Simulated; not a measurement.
# Fe2Se4, a composed functional: a self-consistent calculation at fixed positions

Program: an electronic-structure code (development build), plane waves with its own PAW datasets. The cell is a known structure type with other elements put in, then strained and with its atoms displaced. It was generated, and needn't be a real material.

## Input

Lengths are in Å, energies in eV and positions fractional. Keys for the starting density, mixing and convergence are left out.

```yaml
crystal:
  lattice:
    - [3.653544, 0.001829, 0.020192]
    - [0.00241, 4.780679, 0.018431]
    - [0.032296, 0.022374, 5.777283]
  atoms:
    - { symbol: Fe, position: [0.918246, 0.967093, 0.988592] }
    - { symbol: Fe, position: [0.610388, 0.488321, 0.490078] }
    - { symbol: Se, position: [0.96652, 0.164764, 0.368481] }
    - { symbol: Se, position: [0.458518, 0.291048, 0.898791] }
    - { symbol: Se, position: [0.963665, 0.812682, 0.630962] }
    - { symbol: Se, position: [0.593575, 0.67313, 0.141331] }
kpoints:
  mp_grid: { grid: [5, 4, 3], shift: [0.0, 0.0, 0.0] }
magnetization:
  spin_polarized: false
scf:
  occupations: { method: fermi_dirac }
  lower_state_search: "off"
hamiltonian:
  pseudopotentials: { kind: paw }
  xc: { exchange: r2scan, correlation: pbe }
basis:
  ecutwfc: 500
```

## Result

- Free energy: -30880.2433 eV per cell, -5146.7072 eV per atom (its zero depends on the PAW datasets)
- Energy extrapolated to zero smearing: -30880.2236 eV per cell
- Valence electrons: 96
- k-points at the start of the run: 31
- Spin: not polarised

Electrons near each atom are the smooth valence density's integral over a sphere (radii in Å: Fe 1.40, Se 1.40). The spheres may overlap, only waves up to 11 Å⁻¹ are summed, and the values aren't ionic charges.

| Atom | Electrons |
|---|---|
| Fe 1 | 16.50 |
| Fe 2 | 16.30 |
| Se 3 | 15.44 |
| Se 4 | 15.20 |
| Se 5 | 15.51 |
| Se 6 | 15.65 |

Long-wave Fourier components of the smooth valence density, as its integral over the cell times exp(-iG·r), in electrons:

| h k l | d, Å | Re | Im |
|---|---|---|---|
| 0 0 1 | 5.777 | 1.10 | -2.46 |
| 0 1 0 | 4.781 | 2.09 | 1.60 |
| 0 1 1 | 3.697 | 10.9 | 3.41 |
| 0 1 -1 | 3.669 | 12.5 | -2.76 |
| 1 0 0 | 3.653 | 3.15 | 23.2 |
| 1 0 1 | 3.103 | -3.70 | -1.36 |
| 1 0 -1 | 3.072 | -16.3 | -5.41 |
| 1 1 0 | 2.904 | 25.3 | 3.60 |
| 1 -1 0 | 2.901 | 42.9 | -7.11 |
| 0 0 2 | 2.888 | 21.5 | 2.80 |
| 1 1 1 | 2.609 | -33.7 | 10.3 |
| 1 -1 1 | 2.597 | 26.5 | 4.15 |
| 1 -1 -1 | 2.588 | -14.8 | 7.44 |
| 1 1 -1 | 2.581 | 19.7 | 16.0 |

This state isn't known to be the ground state.
